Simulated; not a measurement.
# Se8Hg2Sn2Ag4, r2SCAN: a self-consistent calculation at fixed positions

Program: an electronic-structure code (development build), plane waves with its own PAW datasets. The cell is a slab in vacuum. It was generated, and needn't be a real material.

## Input

Lengths are in Å, energies in eV and positions fractional. Keys for the starting density, mixing and convergence are left out.

```yaml
crystal:
  lattice:
    - [8.679698, 0.0, 0.0]
    - [-0.157241, 7.372545, 0.0]
    - [0.0, 0.0, 21.8917784]
  atoms:
    - { symbol: Se, position: [0.960582, 0.68617, 0.59507753] }
    - { symbol: Se, position: [0.512721, 0.374673, 0.44181485] }
    - { symbol: Hg, position: [0.003949, 0.668933, 0.40493441] }
    - { symbol: Hg, position: [0.514567, 0.401497, 0.57374074] }
    - { symbol: Se, position: [0.269116, 0.259434, 0.59062466] }
    - { symbol: Se, position: [0.241754, 0.833285, 0.43016066] }
    - { symbol: Se, position: [0.72855, 0.204639, 0.61172638] }
    - { symbol: Se, position: [0.723489, 0.818301, 0.44193351] }
    - { symbol: Sn, position: [0.986145, 0.370315, 0.56489394] }
    - { symbol: Sn, position: [0.522122, 0.639361, 0.4080015] }
    - { symbol: Ag, position: [0.25962, 0.164276, 0.38827362] }
    - { symbol: Ag, position: [0.243302, 0.938221, 0.5551203] }
    - { symbol: Ag, position: [0.747059, 0.155774, 0.40150091] }
    - { symbol: Ag, position: [0.742671, 0.87386, 0.55783964] }
    - { symbol: Se, position: [0.988933, 0.339483, 0.45655181] }
    - { symbol: Se, position: [0.470018, 0.72121, 0.59964384] }
kpoints:
  mp_grid: { grid: [2, 3, 1], shift: [0.5, 0.5, 0.0] }
magnetization:
  spin_polarized: false
scf:
  occupations: { method: fermi_dirac }
  lower_state_search: "off"
hamiltonian:
  pseudopotentials: { kind: paw }
  xc: r2scan
efield:
  axis: 3
  dipole_correction: true
  amplitude: -0.29
basis:
  ecutwfc: 500
```

## Result

- Free energy: -113970.1419 eV per cell, -7123.1339 eV per atom (its zero depends on the PAW datasets)
- Energy extrapolated to zero smearing: -113970.0349 eV per cell
- Valence electrons: 272
- k-points at the start of the run: 3
- Spin: not polarised

Electrons near each atom are the smooth valence density's integral over a sphere (radii in Å: Se 1.40, Hg 1.40, Sn 1.40, Ag 1.40). The spheres may overlap, only waves up to 11 Å⁻¹ are summed, and the values aren't ionic charges.

| Atom | Electrons |
|---|---|
| Se 1 | 15.05 |
| Se 2 | 15.42 |
| Hg 3 | 18.56 |
| Hg 4 | 18.76 |
| Se 5 | 15.15 |
| Se 6 | 15.02 |
| Se 7 | 14.95 |
| Se 8 | 15.21 |
| Sn 9 | 12.30 |
| Sn 10 | 12.71 |
| Ag 11 | 17.84 |
| Ag 12 | 17.94 |
| Ag 13 | 17.90 |
| Ag 14 | 18.04 |
| Se 15 | 15.13 |
| Se 16 | 14.97 |

Long-wave Fourier components of the smooth valence density, as its integral over the cell times exp(-iG·r), in electrons:

| h k l | d, Å | Re | Im |
|---|---|---|---|
| 0 0 1 | 21.892 | -234 | 0.66 |
| 0 0 2 | 10.946 | 136 | -1.59 |
| 1 0 0 | 8.678 | -7.19 | 7.02 |
| 1 0 1 | 8.067 | 1.15 | -13.1 |
| 1 0 -1 | 8.067 | 9.75 | 0.46 |
| 0 1 0 | 7.372 | -2.86 | -1.92 |
| 0 0 3 | 7.297 | -14.8 | 2.74 |
| 0 1 1 | 6.987 | 4.42 | -4.56 |
| 0 1 -1 | 6.987 | 1.25 | 4.18 |
| 1 0 2 | 6.800 | 3.24 | 15.2 |
| 1 0 -2 | 6.800 | -5.25 | -6.12 |
| 0 1 2 | 6.115 | -5.55 | 10.2 |
| 0 1 -2 | 6.115 | 0.66 | -0.47 |
| 1 -1 0 | 5.679 | 8.15 | -12.1 |

This state isn't known to be the ground state.
